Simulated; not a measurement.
# O6Ge2Au2, a composed functional: a self-consistent calculation at fixed positions

Program: an electronic-structure code (development build), plane waves with its own PAW datasets. The cell is a known structure type with other elements put in, at an estimated volume, with no exact symmetry. It was generated, and needn't be a real material.

## Input

Lengths are in Å, energies in eV and positions fractional. Keys for the starting density, mixing and convergence are left out.

```yaml
crystal:
  lattice:
    - [5.35999402, -0.15046965, -0.11606635]
    - [-2.81030755, 4.59979759, 0.06385385]
    - [-0.02367154, -3.00997124, 4.89602122]
  atoms:
    - { symbol: O, position: [0.556971, 0.476625, 0.794755] }
    - { symbol: O, position: [0.281604, 0.791181, 0.733102] }
    - { symbol: O, position: [0.97183, 0.252856, 0.791873] }
    - { symbol: O, position: [0.395931, 0.483758, 0.196715] }
    - { symbol: O, position: [0.670424, 0.121896, 0.189962] }
    - { symbol: O, position: [0.084558, 0.761013, 0.17452] }
    - { symbol: Ge, position: [0.398931, 0.707828, 0.03937] }
    - { symbol: Ge, position: [0.610478, 0.287636, 0.984157] }
    - { symbol: Au, position: [0.118722, 0.24278, 0.400096] }
    - { symbol: Au, position: [0.850678, 0.73608, 0.605571] }
kpoints:
  mp_grid: { grid: [4, 5, 4], shift: [0.5, 0.5, 0.0] }
magnetization:
  spin_polarized: false
scf:
  occupations: { method: fermi_dirac }
  lower_state_search: "off"
hamiltonian:
  pseudopotentials: { kind: paw }
  xc: { exchange: { b88: 0.85, pbe: 0.15 }, correlation: pbe }
basis:
  ecutwfc: 420
```

## Result

- Free energy: -38375.8058 eV per cell, -3837.5806 eV per atom (its zero depends on the PAW datasets)
- Energy extrapolated to zero smearing: -38375.7058 eV per cell
- Valence electrons: 102
- k-points at the start of the run: 40
- Spin: not polarised

Electrons near each atom are the smooth valence density's integral over a sphere (radii in Å: O 0.95, Ge 1.40, Au 1.40). The spheres may overlap, only waves up to 11 Å⁻¹ are summed, and the values aren't ionic charges.

| Atom | Electrons |
|---|---|
| O 1 | 5.69 |
| O 2 | 5.61 |
| O 3 | 5.56 |
| O 4 | 5.73 |
| O 5 | 5.91 |
| O 6 | 5.57 |
| Ge 7 | 14.84 |
| Ge 8 | 13.58 |
| Au 9 | 17.73 |
| Au 10 | 17.72 |

Long-wave Fourier components of the smooth valence density, as its integral over the cell times exp(-iG·r), in electrons:

| h k l | d, Å | Re | Im |
|---|---|---|---|
| 0 0 1 | 4.896 | 6.59 | -0.35 |
| 1 -1 0 | 4.548 | 8.34 | 2.94 |
| 0 1 -1 | 4.318 | 5.69 | 2.13 |
| 1 0 0 | 4.253 | -0.92 | -1.21 |
| 1 -1 1 | 3.903 | -12.1 | 1.32 |
| 1 0 -1 | 3.897 | -18.0 | -1.61 |
| 0 1 0 | 3.850 | -10.6 | 0.08 |
| 1 -1 -1 | 2.956 | -31.3 | -2.01 |
| 0 1 -2 | 2.849 | -32.6 | -1.32 |
| 1 0 1 | 2.794 | -36.3 | 1.74 |
| 1 -2 1 | 2.691 | 24.9 | -1.89 |
| 2 -1 0 | 2.675 | 28.7 | 2.30 |
| 1 1 -1 | 2.564 | 23.0 | 5.15 |
| 1 0 -2 | 2.501 | -14.4 | -0.69 |

This state isn't known to be the ground state.
